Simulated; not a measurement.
# Nd2Ni2Ge2H2, PBE +U: a self-consistent calculation at fixed positions

Program: an electronic-structure code (development build), plane waves with its own PAW datasets. The cell is a known structure type with other elements put in, then strained and with its atoms displaced. It was generated, and needn't be a real material.

## Input

Lengths are in Å, energies in eV and positions fractional. Keys for the starting density, mixing and convergence are left out.

```yaml
crystal:
  lattice:
    - [4.181648, 0.022209, -0.032154]
    - [0.022209, 4.138938, -0.029639]
    - [-0.06236, -0.057482, 8.046507]
  atoms:
    - { symbol: Nd, position: [0.239552, 0.242775, 0.148729], spin: 3.0 }
    - { symbol: Nd, position: [0.763078, 0.758617, 0.847714], spin: 3.0 }
    - { symbol: Ni, position: [0.754178, 0.264497, 0.489854], spin: 2.0 }
    - { symbol: Ni, position: [0.230503, 0.749231, 0.503301], spin: 2.0 }
    - { symbol: Ge, position: [0.255799, 0.24567, 0.665404] }
    - { symbol: Ge, position: [0.761669, 0.738947, 0.337662] }
    - { symbol: H, position: [0.742563, 0.273222, 0.998315] }
    - { symbol: H, position: [0.23733, 0.762282, 0.993758] }
kpoints:
  mp_grid: { grid: [4, 4, 3], shift: [0.5, 0.0, 0.0] }
magnetization:
  spin_polarized: true
scf:
  occupations: { method: fermi_dirac, width: 0.0492 }
hamiltonian:
  pseudopotentials: { kind: paw }
  xc: pbe
  hubbard:
    projectors: all-electron-ortho-atomic
    sites:
      - { species: Nd, l: f, u: 2.95, j: 0.52 }
      - { species: Ni, l: d, u: 3.89, j: 0.43 }
basis:
  ecutwfc: 420
```

## Result

- Free energy: -34964.9755 eV per cell, -4370.6219 eV per atom (its zero depends on the PAW datasets)
- Energy extrapolated to zero smearing: -34964.9637 eV per cell
- Valence electrons: 94
- k-points at the start of the run: 24
- Spin: collinear
- Total spin moment of the cell: about 7.5 μB

Electrons near each atom are the smooth valence density's integral over a sphere (radii in Å: Nd 1.40, Ni 1.38, Ge 1.40, H 0.66). The spheres may overlap, only waves up to 11 Å⁻¹ are summed, and the values aren't ionic charges. The spin moments are the program's own, from other spheres that don't overlap.

| Atom | Electrons | Spin moment, μB |
|---|---|---|
| Nd 1 | 11.37 | 2.94 |
| Nd 2 | 11.39 | 2.93 |
| Ni 3 | 17.64 | 0.56 |
| Ni 4 | 17.63 | 0.56 |
| Ge 5 | 12.98 | 0.01 |
| Ge 6 | 13.04 | 0.00 |
| H 7 | 0.66 | -0.01 |
| H 8 | 0.67 | -0.01 |

Long-wave Fourier components of the smooth valence density, as its integral over the cell times exp(-iG·r), in electrons:

| h k l | d, Å | Re | Im |
|---|---|---|---|
| 0 0 1 | 8.045 | -31.7 | -0.40 |
| 1 0 0 | 4.181 | 4.10 | 0.08 |
| 0 1 0 | 4.138 | -1.12 | 0.05 |
| 0 0 2 | 4.023 | 16.1 | 1.48 |
| 1 0 -1 | 3.733 | -8.24 | 0.48 |
| 0 1 -1 | 3.701 | -1.88 | -1.43 |
| 1 0 1 | 3.687 | 4.91 | -1.27 |
| 0 1 1 | 3.659 | 6.11 | 0.64 |
| 1 1 0 | 2.957 | -3.42 | 0.35 |
| 1 -1 0 | 2.926 | 3.20 | -4.75 |
| 1 0 -2 | 2.921 | 32.4 | -0.93 |
| 0 1 -2 | 2.905 | 24.9 | 1.15 |
| 1 0 2 | 2.877 | -28.8 | 1.06 |
| 0 1 2 | 2.864 | -27.2 | -0.69 |

This state isn't known to be the ground state. An open f shell has many self-consistent states, and a run often ends in a higher one.
